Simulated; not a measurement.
# Ni4Si4Ca2, r2SCAN: a self-consistent calculation at fixed positions

Program: an electronic-structure code (development build), plane waves with its own PAW datasets. The cell is strained, with displaced atoms. It was generated, and needn't be a real material.

## Input

Lengths are in Å, energies in eV and positions fractional. Keys for the starting density, mixing and convergence are left out.

```yaml
crystal:
  lattice:
    - [-1.979052, 1.972185, 5.006821]
    - [3.992583, 0.017538, 0.006984]
    - [2.014127, 6.13921, -5.084145]
  atoms:
    - { symbol: Ni, position: [0.36977, 0.748709, 0.870922] }
    - { symbol: Ni, position: [0.87841, 0.750391, 0.373131] }
    - { symbol: Ni, position: [0.133015, 0.250657, 0.623642] }
    - { symbol: Ni, position: [0.621775, 0.259858, 0.137996] }
    - { symbol: Si, position: [0.054944, 0.387853, 0.311537] }
    - { symbol: Si, position: [0.55668, 0.383352, 0.805244] }
    - { symbol: Si, position: [0.444196, 0.621118, 0.176974] }
    - { symbol: Si, position: [0.941657, 0.629858, 0.678267] }
    - { symbol: Ca, position: [0.993543, 0.994617, 0.994951] }
    - { symbol: Ca, position: [0.493561, 0.989437, 0.500862] }
kpoints:
  mp_grid: { grid: [4, 5, 3], shift: [0.0, 0.0, 0.0] }
magnetization:
  spin_polarized: false
scf:
  occupations: { method: gaussian, width: 0.1106 }
  lower_state_search: "off"
hamiltonian:
  pseudopotentials: { kind: paw }
  xc: r2scan
basis:
  ecutwfc: 500
```

## Result

- Free energy: -29586.7656 eV per cell, -2958.6766 eV per atom (its zero depends on the PAW datasets)
- Energy extrapolated to zero smearing: -29586.7480 eV per cell
- Valence electrons: 108
- k-points at the start of the run: 31
- Spin: not polarised

Electrons near each atom are the smooth valence density's integral over a sphere (radii in Å: Ni 1.38, Si 1.40, Ca 1.40). The spheres may overlap, only waves up to 11 Å⁻¹ are summed, and the values aren't ionic charges.

| Atom | Electrons |
|---|---|
| Ni 1 | 17.81 |
| Ni 2 | 17.84 |
| Ni 3 | 17.84 |
| Ni 4 | 17.86 |
| Si 5 | 3.56 |
| Si 6 | 3.51 |
| Si 7 | 3.62 |
| Si 8 | 3.54 |
| Ca 9 | 8.46 |
| Ca 10 | 8.49 |

Long-wave Fourier components of the smooth valence density, as its integral over the cell times exp(-iG·r), in electrons:

| h k l | d, Å | Re | Im |
|---|---|---|---|
| 0 0 1 | 7.572 | -1.41 | -0.50 |
| 1 0 0 | 5.120 | -0.21 | -1.36 |
| 1 0 -1 | 5.029 | -49.7 | 0.17 |
| 0 0 2 | 3.786 | 5.09 | 0.09 |
| 1 0 1 | 3.736 | 10.6 | 0.46 |
| 0 1 0 | 3.715 | 6.98 | 0.87 |
| 1 -1 -1 | 3.706 | 10.8 | -0.07 |
| 1 0 -2 | 3.631 | 2.52 | -3.43 |
| 0 1 1 | 3.535 | -1.68 | 1.49 |
| 1 -1 0 | 3.508 | 0.95 | -1.64 |
| 1 -1 -2 | 3.175 | 2.64 | 3.53 |
| 0 1 -1 | 3.166 | 0.40 | -0.16 |
| 0 1 2 | 2.857 | -38.6 | 2.78 |
| 1 -1 1 | 2.833 | -38.9 | 0.28 |

This state isn't known to be the ground state.
